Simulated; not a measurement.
# Ba3Cd2As4, PBE: a self-consistent calculation at fixed positions

Program: an electronic-structure code (development build), plane waves with its own PAW datasets. The cell is strained, with displaced atoms. It was generated, and needn't be a real material.

## Input

Lengths are in Å, energies in eV and positions fractional. Keys for the starting density, mixing and convergence are left out.

```yaml
crystal:
  lattice:
    - [-0.014721, 4.624186, -0.04287]
    - [8.25558, -2.339393, 0.043671]
    - [2.659194, 0.054009, -6.736266]
  atoms:
    - { symbol: Ba, position: [0.147692, 0.280117, 0.427935] }
    - { symbol: Ba, position: [0.854314, 0.707088, 0.57252] }
    - { symbol: Ba, position: [0.998276, 0.991835, 0.000537] }
    - { symbol: Cd, position: [0.330733, 0.666151, 0.967545] }
    - { symbol: Cd, position: [0.670437, 0.340954, 0.024865] }
    - { symbol: As, position: [0.209424, 0.410533, 0.812843] }
    - { symbol: As, position: [0.798841, 0.588191, 0.185111] }
    - { symbol: As, position: [0.491443, 0.986273, 0.668049] }
    - { symbol: As, position: [0.517888, 0.015499, 0.324282] }
kpoints:
  mp_grid: { grid: [4, 3, 3], shift: [0.5, 0.0, 0.0] }
magnetization:
  spin_polarized: false
scf:
  occupations: { method: fermi_dirac }
  lower_state_search: "off"
hamiltonian:
  pseudopotentials: { kind: paw }
  xc: pbe
basis:
  ecutwfc: 420
```

## Result

- Free energy: -53789.6141 eV per cell, -5976.6238 eV per atom (its zero depends on the PAW datasets)
- Energy extrapolated to zero smearing: -53789.5972 eV per cell
- Valence electrons: 130
- k-points at the start of the run: 18
- Spin: not polarised

Electrons near each atom are the smooth valence density's integral over a sphere (radii in Å: Ba 1.40, Cd 1.40, As 1.40). The spheres may overlap, only waves up to 11 Å⁻¹ are summed, and the values aren't ionic charges.

| Atom | Electrons |
|---|---|
| Ba 1 | 7.38 |
| Ba 2 | 7.38 |
| Ba 3 | 7.42 |
| Cd 4 | 18.81 |
| Cd 5 | 18.81 |
| As 6 | 14.11 |
| As 7 | 14.12 |
| As 8 | 14.13 |
| As 9 | 14.12 |

Long-wave Fourier components of the smooth valence density, as its integral over the cell times exp(-iG·r), in electrons:

| h k l | d, Å | Re | Im |
|---|---|---|---|
| 0 1 0 | 7.680 | -10.9 | 0.45 |
| 0 0 1 | 6.742 | 27.5 | 0.60 |
| 0 1 1 | 6.342 | -30.6 | -0.04 |
| 1 -1 0 | 4.443 | -20.8 | -0.50 |
| 1 0 0 | 4.412 | -20.6 | 0.61 |
| 0 1 -1 | 4.342 | -28.6 | 1.50 |
| 0 2 1 | 4.028 | -23.9 | 1.13 |
| 1 0 1 | 3.918 | 22.3 | -0.61 |
| 1 -1 -1 | 3.869 | 20.0 | -1.11 |
| 0 2 0 | 3.840 | 15.0 | 0.24 |
| 0 1 2 | 3.609 | -2.36 | -0.28 |
| 1 -1 1 | 3.569 | -23.8 | -0.50 |
| 1 0 -1 | 3.500 | -24.4 | 0.69 |
| 1 -2 0 | 3.454 | -12.2 | 2.42 |

This state isn't known to be the ground state.
